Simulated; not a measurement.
# V2P2, a composed functional: a self-consistent calculation at fixed positions

Program: an electronic-structure code (development build), plane waves with its own PAW datasets. The cell is strained, with displaced atoms. It was generated, and needn't be a real material.

## Input

Lengths are in Å, energies in eV and positions fractional. Keys for the starting density, mixing and convergence are left out.

```yaml
crystal:
  lattice:
    - [1.589851, 2.749067, 0.000963]
    - [-1.593221, 2.751012, 0.011494]
    - [-0.020599, 0.014067, 6.226577]
  atoms:
    - { symbol: V, position: [0.027235, 0.963387, 0.011275] }
    - { symbol: V, position: [0.020865, 0.005192, 0.508124] }
    - { symbol: P, position: [0.371332, 0.246118, 0.259082] }
    - { symbol: P, position: [0.661092, 0.718543, 0.681271] }
kpoints:
  mp_grid: { grid: [4, 4, 2], shift: [0, 0, 0] }
magnetization:
  spin_polarized: false
scf:
  occupations: { method: fermi_dirac }
hamiltonian:
  pseudopotentials: { kind: paw }
  xc: { preset: r2scan0, exx: 0.066 }
basis:
  ecutwfc: 500
```

## Result

The hybrid ran on the mesh above. Its free energy and density were then corrected to a 6×6×3 mesh, by adding the change that an r2SCAN run showed between the two meshes.

- Free energy: -7352.5260 eV per cell, -1838.1315 eV per atom (its zero depends on the PAW datasets)
- Valence electrons: 36
- k-points at the start of the run: 20
- Spin: not polarised

Electrons near each atom are the smooth valence density's integral over a sphere (radii in Å: V 1.40, P 1.39). The spheres may overlap, only waves up to 11 Å⁻¹ are summed, and the values aren't ionic charges.

| Atom | Electrons |
|---|---|
| V 1 | 12.21 |
| V 2 | 13.34 |
| P 3 | 5.07 |
| P 4 | 5.40 |

Long-wave Fourier components of the smooth valence density, as the integral over the cell of the density times exp(-iG·r), in electrons:

| h k l | d, Å | Re | Im |
|---|---|---|---|
| 0 0 1 | 6.226 | -1.93 | -0.58 |
| 0 0 2 | 3.113 | 13.8 | -3.52 |
| 0 1 0 | 2.756 | 15.2 | 1.51 |
| 1 0 0 | 2.753 | 13.7 | -2.16 |
| 1 1 0 | 2.750 | 13.3 | -0.88 |
| 0 1 1 | 2.528 | -2.19 | 1.08 |
| 1 0 -1 | 2.522 | 1.82 | -0.71 |
| 1 1 1 | 2.520 | 1.85 | 1.85 |
| 1 0 1 | 2.515 | -1.53 | -0.56 |
| 0 1 -1 | 2.513 | 1.75 | 1.82 |
| 1 1 -1 | 2.511 | -1.11 | 1.97 |
| 0 0 3 | 2.075 | 0.46 | 0.01 |
| 0 1 2 | 2.072 | 12.1 | -0.05 |
| 1 0 -2 | 2.066 | 11.8 | -0.38 |

This state isn't known to be the ground state.
